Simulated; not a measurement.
# MgCa, HSE06: a self-consistent calculation at fixed positions

Program: an electronic-structure code (development build), plane waves with its own PAW datasets. The cell is a known structure type with other elements put in, then strained and with its atoms displaced. It was generated, and needn't be a real material.

## Input

Lengths are in Å, energies in eV and positions fractional. Keys for the starting density, mixing and convergence are left out.

```yaml
crystal:
  lattice:
    - [3.907621, 0.046584, 0.066866]
    - [0.046584, 3.783907, -0.119374]
    - [0.066866, -0.119374, 3.904343]
  atoms:
    - { symbol: Mg, position: [0.017458, 0.974775, 0.012559] }
    - { symbol: Ca, position: [0.41753, 0.423779, 0.560842] }
kpoints:
  mp_grid: { grid: [3, 3, 3], shift: [0, 0, 0] }
magnetization:
  spin_polarized: false
scf:
  occupations: { method: methfessel_paxton, width: 0.0395 }
hamiltonian:
  pseudopotentials: { kind: paw }
  xc: hse06
basis:
  ecutwfc: 420
```

## Result

The hybrid ran on the mesh above. Its free energy and density were then corrected to a 5×5×5 mesh, by adding the change that a PBE run showed between the two meshes.

- Free energy: -3741.3186 eV per cell, -1870.6593 eV per atom (its zero depends on the PAW datasets)
- Valence electrons: 20
- k-points at the start of the run: 14
- Spin: not polarised

Electrons near each atom are the smooth valence density's integral over a sphere (radii in Å: Mg 1.40, Ca 1.40). The spheres may overlap, only waves up to 11 Å⁻¹ are summed, and the values aren't ionic charges.

| Atom | Electrons |
|---|---|
| Mg 1 | 8.91 |
| Ca 2 | 8.41 |

Long-wave Fourier components of the smooth valence density, as its integral over the cell times exp(-iG·r), in electrons:

| h k l | d, Å | Re | Im |
|---|---|---|---|
| 1 0 0 | 3.905 | 2.02 | -4.20 |
| 0 0 1 | 3.897 | 1.66 | 1.88 |
| 0 1 0 | 3.778 | 1.90 | -1.79 |
| 1 0 1 | 2.808 | 11.9 | -0.58 |
| 0 1 -1 | 2.801 | 10.0 | 5.56 |
| 1 1 0 | 2.751 | 9.57 | 4.65 |
| 1 0 -1 | 2.711 | 9.88 | 3.78 |
| 1 -1 0 | 2.681 | 11.5 | -1.59 |
| 0 1 1 | 2.631 | 11.5 | 1.01 |
| 1 -1 1 | 2.283 | 1.72 | -0.65 |
| 1 1 -1 | 2.270 | 5.27 | -3.44 |
| 1 1 1 | 2.226 | 2.65 | -2.60 |
| 1 -1 -1 | 2.141 | 2.21 | -2.75 |
| 2 0 0 | 1.952 | 7.34 | 1.76 |

This state isn't known to be the ground state.
